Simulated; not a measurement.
# LaO6N3Pt, a composed functional: a self-consistent calculation at fixed positions

Program: an electronic-structure code (development build), plane waves with its own PAW datasets. The cell is a crystal's, with a point defect. It was generated, and needn't be a real material.

## Input

Lengths are in Å, energies in eV and positions fractional. Keys for the starting density, mixing and convergence are left out.

```yaml
crystal:
  lattice:
    - [5.698307, 3.185466, 1.495847]
    - [-5.689621, 3.272391, 1.26679]
    - [0.079623, -6.468873, 1.406064]
  atoms:
    - { symbol: La, position: [0.310864, 0.305676, 0.309362] }
    - { symbol: O, position: [0.563771, 0.157536, 0.161421] }
    - { symbol: O, position: [0.146461, 0.549205, 0.140761] }
    - { symbol: O, position: [0.136611, 0.139453, 0.542756] }
    - { symbol: O, position: [0.627922, 0.871771, 0.878902] }
    - { symbol: O, position: [0.861129, 0.603011, 0.855706] }
    - { symbol: O, position: [0.85979, 0.833341, 0.591309] }
    - { symbol: "N", position: [0.412079, 0.864288, 0.875374] }
    - { symbol: "N", position: [0.893219, 0.446235, 0.890603] }
    - { symbol: "N", position: [0.8609, 0.857553, 0.401922] }
    - { symbol: Pt, position: [0.465779, 0.684642, 0.050639] }
kpoints:
  mp_grid: { grid: [5, 5, 5], shift: [0.0, 0.5, 0.0] }
magnetization:
  spin_polarized: false
scf:
  occupations: { method: methfessel_paxton, width: 0.1488 }
  lower_state_search: "off"
hamiltonian:
  pseudopotentials: { kind: paw }
  xc: { exchange: pbe, correlation: vwn5 }
basis:
  ecutwfc: 420
```

## Result

- Free energy: -23544.7391 eV per cell, -2140.4308 eV per atom (its zero depends on the PAW datasets)
- Energy extrapolated to zero smearing: -23544.7399 eV per cell
- Valence electrons: 80
- k-points at the start of the run: 63
- Spin: not polarised

Electrons near each atom are the smooth valence density's integral over a sphere (radii in Å: La 1.40, O 0.95, N 1.02, Pt 1.40). The spheres may overlap, only waves up to 11 Å⁻¹ are summed, and the values aren't ionic charges.

| Atom | Electrons |
|---|---|
| La 1 | 8.04 |
| O 2 | 5.82 |
| O 3 | 5.83 |
| O 4 | 5.89 |
| O 5 | 5.79 |
| O 6 | 5.98 |
| O 7 | 5.86 |
| N 8 | 5.44 |
| N 9 | 5.77 |
| N 10 | 5.77 |
| Pt 11 | 17.20 |

Long-wave Fourier components of the smooth valence density, as its integral over the cell times exp(-iG·r), in electrons:

| h k l | d, Å | Re | Im |
|---|---|---|---|
| 1 -1 0 | 5.690 | 8.47 | 13.9 |
| 0 1 -1 | 5.658 | -4.30 | 12.6 |
| 1 0 -1 | 5.585 | -8.35 | -8.47 |
| 1 0 0 | 3.877 | -8.31 | 0.83 |
| 0 0 1 | 3.834 | 16.0 | -3.02 |
| 0 1 0 | 3.787 | -2.63 | 15.4 |
| 1 -2 1 | 3.293 | -1.20 | -5.56 |
| 2 -1 -1 | 3.250 | -7.30 | -13.7 |
| 1 -1 1 | 3.247 | -15.0 | 10.6 |
| 1 1 -2 | 3.232 | 1.19 | -0.14 |
| 1 1 -1 | 3.152 | -11.1 | -5.92 |
| 1 -1 -1 | 3.117 | -22.5 | 13.1 |
| 2 -2 0 | 2.845 | 4.85 | 3.21 |
| 0 2 -2 | 2.829 | 13.5 | -10.0 |

This state isn't known to be the ground state.
